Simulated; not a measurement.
# Li4Si2Ba2, r2SCAN: a self-consistent calculation at fixed positions

Program: an electronic-structure code (development build), plane waves with its own PAW datasets. The cell matches entry 7221325 of the Crystallography Open Database, at 0.984 times its volume per atom.

## Input

Lengths are in Å, energies in eV and positions fractional. Keys for the starting density, mixing and convergence are left out.

```yaml
crystal:
  lattice:
    - [4.714813, 0.0, 0.0]
    - [0.0, 6.714132, 0.0]
    - [0.0, 0.0, 6.216789]
  atoms:
    - { symbol: Li, position: [0.0, 0.25, 0.598] }
    - { symbol: Li, position: [0.0, 0.75, 0.598] }
    - { symbol: Li, position: [0.5, 0.25, 0.402] }
    - { symbol: Li, position: [0.5, 0.75, 0.402] }
    - { symbol: Si, position: [0.0, 0.5, 0.302] }
    - { symbol: Si, position: [0.5, 0.0, 0.698] }
    - { symbol: Ba, position: [0.0, 0.0, 0.098] }
    - { symbol: Ba, position: [0.5, 0.5, 0.902] }
kpoints:
  mp_grid: { grid: [4, 3, 3], shift: [0.5, 0.5, 0.0] }
magnetization:
  spin_polarized: false
scf:
  occupations: { method: fermi_dirac, width: 0.0357 }
  lower_state_search: "off"
hamiltonian:
  pseudopotentials: { kind: paw }
  xc: r2scan
basis:
  ecutwfc: 500
```

## Result

- Free energy: -14029.7721 eV per cell, -1753.7215 eV per atom (its zero depends on the PAW datasets)
- Energy extrapolated to zero smearing: -14029.7681 eV per cell
- Valence electrons: 40
- k-points at the start of the run: 8
- Spin: not polarised

Electrons near each atom are the smooth valence density's integral over a sphere (radii in Å: Li 1.40, Si 1.40, Ba 1.40). The spheres may overlap, only waves up to 11 Å⁻¹ are summed, and the values aren't ionic charges.

| Atom | Electrons |
|---|---|
| Li 1 | 2.70 |
| Li 2 | 2.70 |
| Li 3 | 2.70 |
| Li 4 | 2.70 |
| Si 5 | 3.12 |
| Si 6 | 3.12 |
| Ba 7 | 7.36 |
| Ba 8 | 7.36 |

Long-wave Fourier components of the smooth valence density, as the integral over the cell of the density times exp(-iG·r), in electrons:

| h k l | d, Å | Re | Im |
|---|---|---|---|
| 0 0 1 | 6.217 | 1.60 | 0.00 |
| 0 1 1 | 4.562 | 0.00 | -1.88 |
| 0 1 -1 | 4.562 | 0.00 | 1.88 |
| 1 1 0 | 3.858 | 5.95 | 0.00 |
| 1 -1 0 | 3.858 | 5.95 | 0.00 |
| 1 0 1 | 3.757 | 0.00 | -4.53 |
| 1 0 -1 | 3.757 | 0.00 | 4.53 |
| 0 2 0 | 3.357 | 3.42 | 0.00 |
| 1 1 1 | 3.278 | 7.37 | 0.00 |
| 1 1 -1 | 3.278 | 7.37 | 0.00 |
| 1 -1 1 | 3.278 | 7.37 | 0.00 |
| 1 -1 -1 | 3.278 | 7.37 | 0.00 |
| 0 0 2 | 3.108 | 3.17 | 0.00 |
| 0 2 1 | 2.954 | 10.8 | 0.00 |

This state isn't known to be the ground state.
